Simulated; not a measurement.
# Mg2CuCeAu2Tm2Sn2, PBEsol: a self-consistent calculation at fixed positions

Program: an electronic-structure code (development build), plane waves with its own PAW datasets. The cell is a stack of two films. It was generated, and needn't be a real material.

## Input

Lengths are in Å, energies in eV and positions fractional. Keys for the starting density, mixing and convergence are left out.

```yaml
crystal:
  lattice:
    - [4.966548, 0.127053, -0.015699]
    - [2.373243, -4.237506, 0.021977]
    - [-0.038758, -0.085027, 12.386198]
  atoms:
    - { symbol: Mg, position: [0.09627, 0.551642, 0.345639] }
    - { symbol: Mg, position: [0.429844, 0.890572, 0.143577] }
    - { symbol: Cu, position: [0.09128, 0.565137, 0.044456] }
    - { symbol: Ce, position: [0.755282, 0.207299, 0.234959] }
    - { symbol: Au, position: [0.711626, 0.920842, 0.542135] }
    - { symbol: Au, position: [0.020006, 0.248738, 0.832501] }
    - { symbol: Tm, position: [0.04076, 0.27059, 0.619299] }
    - { symbol: Tm, position: [0.38714, 0.594614, 0.893342] }
    - { symbol: Sn, position: [0.384953, 0.593701, 0.475711] }
    - { symbol: Sn, position: [0.716691, 0.924278, 0.749709] }
kpoints:
  mp_grid: { grid: [4, 4, 2], shift: [0.5, 0.0, 0.5] }
magnetization:
  spin_polarized: false
scf:
  occupations: { method: fermi_dirac }
  lower_state_search: "off"
hamiltonian:
  pseudopotentials: { kind: paw }
  xc: pbesol
basis:
  ecutwfc: 420
```

## Result

- Free energy: -80401.3327 eV per cell, -8040.1333 eV per atom (its zero depends on the PAW datasets)
- Energy extrapolated to zero smearing: -80400.7432 eV per cell
- Valence electrons: 163
- k-points at the start of the run: 16
- Spin: not polarised

Electrons near each atom are the smooth valence density's integral over a sphere (radii in Å: Mg 1.40, Cu 1.40, Ce 1.40, Au 1.40, Tm 1.40, Sn 1.40). The spheres may overlap, only waves up to 11 Å⁻¹ are summed, and the values aren't ionic charges.

| Atom | Electrons |
|---|---|
| Mg 1 | 9.28 |
| Mg 2 | 8.94 |
| Cu 3 | 18.28 |
| Ce 4 | 9.35 |
| Au 5 | 17.93 |
| Au 6 | 17.95 |
| Tm 7 | 20.96 |
| Tm 8 | 20.94 |
| Sn 9 | 12.39 |
| Sn 10 | 12.33 |

Long-wave Fourier components of the smooth valence density, as its integral over the cell times exp(-iG·r), in electrons:

| h k l | d, Å | Re | Im |
|---|---|---|---|
| 0 0 1 | 12.385 | -1.30 | 29.4 |
| 0 0 2 | 6.193 | 12.2 | -2.40 |
| 1 0 0 | 4.395 | 18.6 | -10.9 |
| 0 1 0 | 4.296 | -18.8 | 2.26 |
| 1 1 0 | 4.205 | -7.15 | 5.20 |
| 1 0 -1 | 4.158 | 4.01 | -31.8 |
| 0 0 3 | 4.128 | -20.6 | 15.6 |
| 1 0 1 | 4.126 | -5.39 | -10.8 |
| 0 1 1 | 4.076 | -5.68 | 15.6 |
| 0 1 -1 | 4.042 | -34.4 | 2.57 |
| 1 1 1 | 3.984 | 27.3 | -2.27 |
| 1 1 -1 | 3.979 | -6.84 | 3.07 |
| 1 0 -2 | 3.605 | -19.9 | -3.60 |
| 1 0 2 | 3.564 | 8.28 | -29.4 |

This state isn't known to be the ground state.
